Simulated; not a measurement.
# Cr2Cl4, PBE: a self-consistent calculation at fixed positions

Program: an electronic-structure code (development build), plane waves with its own PAW datasets. The cell is a known structure type with other elements put in, at an estimated volume. It was generated, and needn't be a real material.

## Input

Lengths are in Å, energies in eV and positions fractional. Keys for the starting density, mixing and convergence are left out.

```yaml
crystal:
  lattice:
    - [5.83947029, 0.0, 0.0]
    - [0.0, 5.83947029, 0.0]
    - [0.0, 0.0, 3.83858559]
  atoms:
    - { symbol: Cr, position: [0.0, 0.0, 0.0], spin: 4.0 }
    - { symbol: Cr, position: [0.5, 0.5, 0.5], spin: 4.0 }
    - { symbol: Cl, position: [0.304, 0.304, 0.0] }
    - { symbol: Cl, position: [0.696, 0.696, 0.0] }
    - { symbol: Cl, position: [0.804, 0.196, 0.5] }
    - { symbol: Cl, position: [0.196, 0.804, 0.5] }
kpoints:
  mp_grid: { grid: [3, 3, 5], shift: [0.5, 0.5, 0.5] }
magnetization:
  spin_polarized: true
scf:
  occupations: { method: fermi_dirac }
hamiltonian:
  pseudopotentials: { kind: paw }
  xc: pbe
basis:
  ecutwfc: 420
```

## Result

- Free energy: -11078.9361 eV per cell, -1846.4893 eV per atom (its zero depends on the PAW datasets)
- Energy extrapolated to zero smearing: -11078.8872 eV per cell
- Valence electrons: 56
- k-points at the start of the run: 9
- Spin: collinear
- Total spin moment of the cell: about 8.0 μB

Electrons near each atom are the smooth valence density's integral over a sphere (radii in Å: Cr 1.40, Cl 1.28). The spheres may overlap, only waves up to 11 Å⁻¹ are summed, and the values aren't ionic charges. The spin moments are the program's own, from other spheres that don't overlap.

| Atom | Electrons | Spin moment, μB |
|---|---|---|
| Cr 1 | 12.97 | 3.51 |
| Cr 2 | 12.97 | 3.51 |
| Cl 3 | 6.26 | 0.00 |
| Cl 4 | 6.26 | 0.00 |
| Cl 5 | 6.26 | 0.00 |
| Cl 6 | 6.26 | 0.00 |

Long-wave Fourier components of the smooth valence density, as the integral over the cell of the density times exp(-iG·r), in electrons:

| h k l | d, Å | Re | Im |
|---|---|---|---|
| 1 1 0 | 4.129 | 24.0 | 0.00 |
| 1 -1 0 | 4.129 | 24.0 | 0.00 |
| 0 1 1 | 3.208 | 14.3 | 0.00 |
| 0 1 -1 | 3.208 | 14.3 | 0.00 |
| 1 0 1 | 3.208 | 14.3 | 0.00 |
| 1 0 -1 | 3.208 | 14.3 | 0.00 |
| 0 2 0 | 2.920 | 8.01 | 0.00 |
| 2 0 0 | 2.920 | 8.01 | 0.00 |
| 1 1 1 | 2.811 | -11.3 | 0.00 |
| 1 1 -1 | 2.811 | -11.3 | 0.00 |
| 1 -1 1 | 2.811 | 11.3 | 0.00 |
| 1 -1 -1 | 2.811 | 11.3 | 0.00 |
| 1 2 0 | 2.611 | 6.63 | 0.00 |
| 1 -2 0 | 2.611 | -6.63 | 0.00 |

This state isn't known to be the ground state.
